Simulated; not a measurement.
# Mn4Se4, r2SCAN with spin-orbit coupling: a self-consistent calculation at fixed positions

Program: an electronic-structure code (development build), plane waves with its own PAW datasets. The cell is a known structure type with other elements put in, at an estimated volume. It was generated, and needn't be a real material.

## Input

Lengths are in Å, energies in eV and positions fractional. Keys for the starting density, mixing and convergence are left out.

```yaml
crystal:
  lattice:
    - [7.894094, 0.0, 0.0]
    - [1.973523, -5.35965, 0.0]
    - [0.0, 0.0, -3.954373]
  atoms:
    - { symbol: Mn, position: [0.06, 0.76, 0.75], spin: 4.5, spin_axis: [-0.47621, -0.79204, 0.38197] }
    - { symbol: Mn, position: [0.56, 0.76, 0.75], spin: 4.5, spin_axis: [-0.47621, -0.79204, 0.38197] }
    - { symbol: Mn, position: [0.44, 0.24, 0.25], spin: 4.5, spin_axis: [-0.47621, -0.79204, 0.38197] }
    - { symbol: Mn, position: [0.94, 0.24, 0.25], spin: 4.5, spin_axis: [-0.47621, -0.79204, 0.38197] }
    - { symbol: Se, position: [0.178, 0.288, 0.75] }
    - { symbol: Se, position: [0.678, 0.288, 0.75] }
    - { symbol: Se, position: [0.322, 0.712, 0.25] }
    - { symbol: Se, position: [0.822, 0.712, 0.25] }
kpoints:
  mp_grid: { grid: [3, 4, 5], shift: [0.0, 0.5, 0.0] }
magnetization:
  noncollinear: true
  spin_orbit: true
scf:
  occupations: { method: fermi_dirac }
hamiltonian:
  pseudopotentials: { kind: paw_fr }
  xc: r2scan
basis:
  ecutwfc: 500
```

## Result

- Free energy: -37515.7966 eV per cell, -4689.4746 eV per atom (its zero depends on the PAW datasets)
- Energy extrapolated to zero smearing: -37515.7946 eV per cell
- Valence electrons: 124
- k-points at the start of the run: 60 (the crystal's symmetry wasn't imposed)
- Spin: spinor wavefunctions
- Total spin moment of the cell: about (0.0, 0.0, 0.0) μB

Electrons near each atom are the smooth valence density's integral over a sphere (radii in Å: Mn 1.40, Se 1.40). The spheres may overlap, only waves up to 11 Å⁻¹ are summed, and the values aren't ionic charges. The spin moments are the program's own, under a smooth weight round each atom that overlaps its neighbours', so an atom can show some of a neighbour's spin and they needn't add up to the total.

| Atom | Electrons | Spin moment (x, y, z), μB |
|---|---|---|
| Mn 1 | 13.77 | 1.95, 3.24, -1.56 |
| Mn 2 | 13.77 | -1.95, -3.24, 1.56 |
| Mn 3 | 13.77 | 1.95, 3.24, -1.56 |
| Mn 4 | 13.77 | -1.95, -3.24, 1.56 |
| Se 5 | 15.11 | 0.02, 0.03, -0.01 |
| Se 6 | 15.11 | -0.02, -0.03, 0.01 |
| Se 7 | 15.11 | 0.02, 0.03, -0.01 |
| Se 8 | 15.11 | -0.02, -0.03, 0.01 |

Long-wave Fourier components of the smooth valence density, as its integral over the cell times exp(-iG·r), in electrons:

| h k l | d, Å | Re | Im |
|---|---|---|---|
| 0 1 0 | 5.360 | -10.2 | 0.00 |
| 2 0 0 | 3.704 | 2.82 | 0.00 |
| 2 1 0 | 3.704 | 2.82 | 0.00 |
| 0 1 1 | 3.182 | 1.63 | 0.00 |
| 0 1 -1 | 3.182 | -1.63 | 0.00 |
| 2 0 1 | 2.703 | 58.4 | 0.00 |
| 2 0 -1 | 2.703 | -58.4 | 0.00 |
| 2 1 1 | 2.703 | -58.4 | 0.00 |
| 2 1 -1 | 2.703 | 58.4 | 0.00 |
| 0 2 0 | 2.680 | -74.0 | 0.00 |
| 2 -1 0 | 2.649 | 11.9 | 0.00 |
| 2 2 0 | 2.649 | 11.9 | 0.00 |
| 0 2 1 | 2.218 | -19.8 | 0.00 |
| 0 2 -1 | 2.218 | 19.8 | 0.00 |

This state isn't known to be the ground state.
